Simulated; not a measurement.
# ThPb3, r2SCAN +U: a self-consistent calculation at fixed positions

Program: an electronic-structure code (development build), plane waves with its own PAW datasets. The cell matches entry 1538939 of the Crystallography Open Database, at 1.035 times its volume per atom.

## Input

Lengths are in Å, energies in eV and positions fractional. Keys for the starting density, mixing and convergence are left out.

```yaml
crystal:
  lattice:
    - [4.914508, 0.0, 0.0]
    - [0.0, 4.914508, 0.0]
    - [0.0, 0.0, 4.914508]
  atoms:
    - { symbol: Th, position: [0.0, 0.0, 0.0] }
    - { symbol: Pb, position: [0.0, 0.5, 0.5] }
    - { symbol: Pb, position: [0.5, 0.0, 0.5] }
    - { symbol: Pb, position: [0.5, 0.5, 0.0] }
kpoints:
  mp_grid: { grid: [4, 4, 4], shift: [0.5, 0.5, 0.5] }
magnetization:
  spin_polarized: false
scf:
  occupations: { method: fermi_dirac }
  lower_state_search: "off"
hamiltonian:
  pseudopotentials: { kind: paw }
  xc: r2scan
  hubbard:
    projectors: all-electron-ortho-atomic
    sites: [{ species: Th, l: f, u_eff: 2.54 }]
basis:
  ecutwfc: 500
```

## Result

- Free energy: -49007.9028 eV per cell, -12251.9757 eV per atom (its zero depends on the PAW datasets)
- Energy extrapolated to zero smearing: -49007.8650 eV per cell
- Valence electrons: 54
- k-points at the start of the run: 4
- Spin: not polarised

Electrons near each atom are the smooth valence density's integral over a sphere (radii in Å: Th 1.40, Pb 1.40). The spheres may overlap, only waves up to 11 Å⁻¹ are summed, and the values aren't ionic charges.

| Atom | Electrons |
|---|---|
| Th 1 | 8.40 |
| Pb 2 | 12.09 |
| Pb 3 | 12.09 |
| Pb 4 | 12.09 |

Eigenvalues of the Hubbard occupation matrices (for one spin):

- Th 1 5f: 0.02 0.02 0.02 0.02 0.04 0.04 0.04

Long-wave Fourier components of the smooth valence density, as its integral over the cell times exp(-iG·r), in electrons:

| h k l | d, Å | Re | Im |
|---|---|---|---|
| 0 0 1 | 4.915 | -3.35 | 0.00 |
| 0 1 0 | 4.915 | -3.35 | 0.00 |
| 1 0 0 | 4.915 | -3.35 | 0.00 |
| 0 1 1 | 3.475 | -3.87 | 0.00 |
| 0 1 -1 | 3.475 | -3.87 | 0.00 |
| 1 0 1 | 3.475 | -3.87 | 0.00 |
| 1 0 -1 | 3.475 | -3.87 | 0.00 |
| 1 1 0 | 3.475 | -3.87 | 0.00 |
| 1 -1 0 | 3.475 | -3.87 | 0.00 |
| 1 1 1 | 2.837 | 24.4 | 0.00 |
| 1 1 -1 | 2.837 | 24.4 | 0.00 |
| 1 -1 1 | 2.837 | 24.4 | 0.00 |
| 1 -1 -1 | 2.837 | 24.4 | 0.00 |
| 0 0 2 | 2.457 | 19.8 | 0.00 |

This state isn't known to be the ground state.
